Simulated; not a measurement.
# Ti2O4, LDA +U with spin-orbit coupling: a self-consistent calculation at fixed positions

Program: an electronic-structure code (development build), plane waves with its own PAW datasets. The cell is strained, with displaced atoms. It was generated, and needn't be a real material.

## Input

Lengths are in Å, energies in eV and positions fractional. Keys for the starting density, mixing and convergence are left out.

```yaml
crystal:
  lattice:
    - [0.012719, 3.914413, -0.031072]
    - [3.758445, 0.012719, -0.043647]
    - [1.940452, 2.002628, -4.97054]
  atoms:
    - { symbol: Ti, position: [0.032372, 0.962944, 0.986957], spin: 1, spin_axis: [0.34047, 0.35138, -0.87213] }
    - { symbol: Ti, position: [0.739114, 0.225735, 0.516102], spin: 1, spin_axis: [0.34047, 0.35138, -0.87213] }
    - { symbol: O, position: [0.173361, 0.165619, 0.605755] }
    - { symbol: O, position: [0.923648, 0.422997, 0.116904] }
    - { symbol: O, position: [0.561271, 0.023333, 0.925577] }
    - { symbol: O, position: [0.803722, 0.744117, 0.390449] }
kpoints:
  mp_grid: { grid: [5, 5, 4], shift: [0.5, 0.0, 0.5] }
magnetization:
  noncollinear: true
  spin_orbit: true
scf:
  occupations: { method: fermi_dirac }
hamiltonian:
  pseudopotentials: { kind: paw_fr }
  xc: lda
  hubbard:
    projectors: all-electron-ortho-atomic
    sites: [{ species: Ti, l: d, u: 5.96, j: 0.55 }]
basis:
  ecutwfc: 420
```

## Result

- Free energy: -7120.5240 eV per cell, -1186.7540 eV per atom (its zero depends on the PAW datasets)
- Energy extrapolated to zero smearing: -7120.5240 eV per cell
- Valence electrons: 48
- k-points at the start of the run: 100
- Spin: spinor wavefunctions, with every site's spin moment under 0.01 μB

Electrons near each atom are the smooth valence density's integral over a sphere (radii in Å: Ti 1.40, O 0.95). The spheres may overlap, only waves up to 11 Å⁻¹ are summed, and the values aren't ionic charges.

| Atom | Electrons |
|---|---|
| Ti 1 | 11.82 |
| Ti 2 | 11.77 |
| O 3 | 5.77 |
| O 4 | 5.75 |
| O 5 | 5.73 |
| O 6 | 5.78 |

Eigenvalues of the Hubbard occupation matrices (spin and orbital together):

- Ti 1 3d: 0.14 0.14 0.15 0.15 0.17 0.17 0.28 0.28 0.30 0.30
- Ti 2 3d: 0.13 0.13 0.16 0.16 0.17 0.17 0.28 0.28 0.30 0.30

Long-wave Fourier components of the smooth valence density, as its integral over the cell times exp(-iG·r), in electrons:

| h k l | d, Å | Re | Im |
|---|---|---|---|
| 0 0 1 | 4.932 | 0.46 | 0.37 |
| 1 0 1 | 3.658 | 10.2 | -10.4 |
| 1 0 0 | 3.619 | 11.0 | 10.8 |
| 0 1 1 | 3.538 | 11.0 | 14.3 |
| 0 1 0 | 3.485 | 11.6 | -8.23 |
| 1 1 1 | 2.719 | -0.45 | 2.30 |
| 1 -1 0 | 2.702 | -0.77 | -2.98 |
| 1 0 2 | 2.537 | -0.70 | -0.22 |
| 0 1 2 | 2.503 | -0.91 | 0.29 |
| 1 0 -1 | 2.498 | -1.33 | -1.48 |
| 0 0 2 | 2.466 | 16.1 | -0.92 |
| 0 1 -1 | 2.447 | 0.23 | -0.96 |
| 1 1 2 | 2.409 | -0.53 | -0.58 |
| 1 -1 -1 | 2.375 | 0.36 | -1.74 |

This state isn't known to be the ground state.
